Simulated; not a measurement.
# Ga2As2, r2SCAN: a self-consistent calculation at fixed positions

Program: an electronic-structure code (development build), plane waves with its own PAW datasets. The cell is strained, with displaced atoms. It was generated, and needn't be a real material.

## Input

Lengths are in Å, energies in eV and positions fractional. Keys for the starting density, mixing and convergence are left out.

```yaml
crystal:
  lattice:
    - [-2.687068, 5.678574, 2.822163]
    - [2.716769, 0.045261, 2.761341]
    - [2.732974, 2.847712, 0.029056]
  atoms:
    - { symbol: Ga, position: [0.013667, 0.978019, 0.909403] }
    - { symbol: Ga, position: [0.490498, 0.441288, 0.052812] }
    - { symbol: As, position: [0.108746, 0.369121, 0.27525] }
    - { symbol: As, position: [0.635248, 0.801486, 0.219523] }
kpoints:
  mp_grid: { grid: [3, 5, 6], shift: [0.5, 0.0, 0.5] }
magnetization:
  spin_polarized: false
scf:
  occupations: { method: cold, width: 0.033 }
  lower_state_search: "off"
hamiltonian:
  pseudopotentials: { kind: paw }
  xc: r2scan
basis:
  ecutwfc: 500
```

## Result

- Free energy: -17309.6190 eV per cell, -4327.4047 eV per atom (its zero depends on the PAW datasets)
- Energy extrapolated to zero smearing: -17309.6190 eV per cell
- Valence electrons: 56
- k-points at the start of the run: 45
- Spin: not polarised

Electrons near each atom are the smooth valence density's integral over a sphere (radii in Å: Ga 1.40, As 1.40). The spheres may overlap, only waves up to 11 Å⁻¹ are summed, and the values aren't ionic charges.

| Atom | Electrons |
|---|---|
| Ga 1 | 12.56 |
| Ga 2 | 12.26 |
| As 3 | 14.59 |
| As 4 | 14.37 |

Long-wave Fourier components of the smooth valence density, as its integral over the cell times exp(-iG·r), in electrons:

| h k l | d, Å | Re | Im |
|---|---|---|---|
| 1 0 0 | 6.417 | 1.49 | -0.05 |
| 1 0 1 | 3.385 | -2.27 | 8.37 |
| 0 1 0 | 3.310 | -3.36 | 0.17 |
| 0 1 1 | 3.309 | 1.79 | 12.8 |
| 1 1 1 | 3.231 | 11.3 | 25.8 |
| 2 0 0 | 3.208 | 19.4 | -21.3 |
| 0 0 1 | 3.188 | 17.1 | -18.7 |
| 1 -1 0 | 3.163 | 22.6 | 14.6 |
| 2 0 1 | 2.832 | -2.73 | 0.51 |
| 1 1 0 | 2.762 | -1.72 | -0.96 |
| 1 -1 -1 | 2.717 | -1.68 | -1.83 |
| 2 1 1 | 2.592 | 2.49 | 1.13 |
| 2 -1 0 | 2.522 | -3.63 | 5.08 |
| 1 0 -1 | 2.515 | -4.25 | -4.89 |

This state isn't known to be the ground state.
